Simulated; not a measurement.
# As2, PBE: a self-consistent calculation at fixed positions

Program: an electronic-structure code (development build), plane waves with its own PAW datasets. The cell is a known structure type with other elements put in, then strained and with its atoms displaced. It was generated, and needn't be a real material.

## Input

Lengths are in Å, energies in eV and positions fractional. Keys for the starting density, mixing and convergence are left out.

```yaml
crystal:
  lattice:
    - [0.002647, 2.912707, 2.910912]
    - [2.907105, 0.00144, 2.912119]
    - [2.91414, 2.920949, -0.005594]
  atoms:
    - { symbol: As, position: [0.00447, 0.002648, 0.026125] }
    - { symbol: As, position: [0.248532, 0.278318, 0.22] }
kpoints:
  mp_grid: { grid: [5, 5, 5], shift: [0.5, 0.0, 0.5] }
magnetization:
  spin_polarized: false
scf:
  occupations: { method: fermi_dirac }
  lower_state_search: "off"
hamiltonian:
  pseudopotentials: { kind: paw }
  xc: pbe
basis:
  ecutwfc: 420
```

## Result

- Free energy: -9711.3035 eV per cell, -4855.6518 eV per atom (its zero depends on the PAW datasets)
- Energy extrapolated to zero smearing: -9711.2770 eV per cell
- Valence electrons: 30
- k-points at the start of the run: 63
- Spin: not polarised

Electrons near each atom are the smooth valence density's integral over a sphere (radii in Å: As 1.40). The spheres may overlap, only waves up to 11 Å⁻¹ are summed, and the values aren't ionic charges.

| Atom | Electrons |
|---|---|
| As 1 | 14.06 |
| As 2 | 14.06 |

Long-wave Fourier components of the smooth valence density, as its integral over the cell times exp(-iG·r), in electrons:

| h k l | d, Å | Re | Im |
|---|---|---|---|
| 0 0 1 | 3.372 | 12.6 | -12.3 |
| 1 1 1 | 3.363 | 10.3 | 8.51 |
| 0 1 0 | 3.361 | 8.84 | -10.8 |
| 1 0 0 | 3.359 | 10.8 | -11.0 |
| 1 0 1 | 2.916 | 0.01 | -3.80 |
| 1 1 0 | 2.914 | 0.13 | 1.21 |
| 0 1 1 | 2.909 | -0.16 | -1.87 |
| 0 1 -1 | 2.064 | 14.2 | -1.56 |
| 1 1 2 | 2.063 | 14.1 | -1.16 |
| 1 0 -1 | 2.061 | 14.6 | -0.32 |
| 2 1 1 | 2.059 | 14.5 | -1.52 |
| 1 2 1 | 2.057 | 14.4 | -2.80 |
| 1 -1 0 | 2.056 | 14.6 | 1.29 |
| 1 0 2 | 1.761 | 3.45 | 3.56 |

This state isn't known to be the ground state.
